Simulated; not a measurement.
# Ag3Dy3Sn3, r2SCAN: a self-consistent calculation at fixed positions

Program: an electronic-structure code (development build), plane waves with its own PAW datasets. The cell is a known structure type with other elements put in, then strained and with its atoms displaced. It was generated, and needn't be a real material.

## Input

Lengths are in Å, energies in eV and positions fractional. Keys for the starting density, mixing and convergence are left out.

```yaml
crystal:
  lattice:
    - [7.221692, 0.005656, -0.120461]
    - [-3.605948, 6.543124, 0.185991]
    - [-0.064404, 0.077639, 4.106347]
  atoms:
    - { symbol: Ag, position: [0.369856, 0.723104, 0.06928] }
    - { symbol: Ag, position: [0.649567, 0.341646, 0.945291] }
    - { symbol: Dy, position: [0.612131, 0.005904, 0.53282] }
    - { symbol: Dy, position: [0.349064, 0.384905, 0.460577] }
    - { symbol: Dy, position: [0.015679, 0.620159, 0.457896] }
    - { symbol: Ag, position: [0.962233, 0.979734, 0.442617] }
    - { symbol: Sn, position: [0.291811, 0.993862, 0.959223] }
    - { symbol: Sn, position: [0.686296, 0.670998, 0.999978] }
    - { symbol: Sn, position: [0.011904, 0.255214, 2.7e-05] }
kpoints:
  mp_grid: { grid: [3, 3, 5], shift: [0.0, 0.5, 0.0] }
magnetization:
  spin_polarized: false
scf:
  occupations: { method: fermi_dirac }
  lower_state_search: standard
hamiltonian:
  pseudopotentials: { kind: paw }
  xc: r2scan
basis:
  ecutwfc: 500
```

## Result

- Free energy: -72769.0381 eV per cell, -8085.4487 eV per atom (its zero depends on the PAW datasets)
- Energy extrapolated to zero smearing: -72768.5528 eV per cell
- Valence electrons: 159
- k-points at the start of the run: 23
- Spin: not polarised

Electrons near each atom are the smooth valence density's integral over a sphere (radii in Å: Ag 1.40, Dy 1.40, Sn 1.40). The spheres may overlap, only waves up to 11 Å⁻¹ are summed, and the values aren't ionic charges.

| Atom | Electrons |
|---|---|
| Ag 1 | 18.58 |
| Ag 2 | 18.44 |
| Dy 3 | 17.98 |
| Dy 4 | 17.96 |
| Dy 5 | 17.87 |
| Ag 6 | 18.33 |
| Sn 7 | 12.58 |
| Sn 8 | 12.62 |
| Sn 9 | 12.47 |

Long-wave Fourier components of the smooth valence density, as the integral over the cell of the density times exp(-iG·r), in electrons:

| h k l | d, Å | Re | Im |
|---|---|---|---|
| 0 1 0 | 6.542 | 2.36 | 3.48 |
| 1 0 0 | 6.327 | -7.13 | -0.72 |
| 1 -1 0 | 6.314 | -0.99 | 2.99 |
| 0 0 1 | 4.102 | -0.10 | -8.61 |
| 1 1 0 | 3.737 | 9.13 | 6.39 |
| 1 -2 0 | 3.729 | 0.91 | 22.1 |
| 2 -1 0 | 3.610 | 16.8 | -3.91 |
| 0 1 1 | 3.537 | -1.08 | 3.23 |
| 1 -1 -1 | 3.516 | -18.9 | -0.67 |
| 1 0 -1 | 3.458 | -11.1 | 8.90 |
| 1 0 1 | 3.427 | -30.2 | -6.92 |
| 0 1 -1 | 3.417 | -22.1 | -4.74 |
| 1 -1 1 | 3.369 | -1.52 | -13.2 |
| 0 2 0 | 3.271 | 5.77 | 4.06 |

This state isn't known to be the ground state. Spin polarisation was switched off, and a magnetic state may lie much lower.
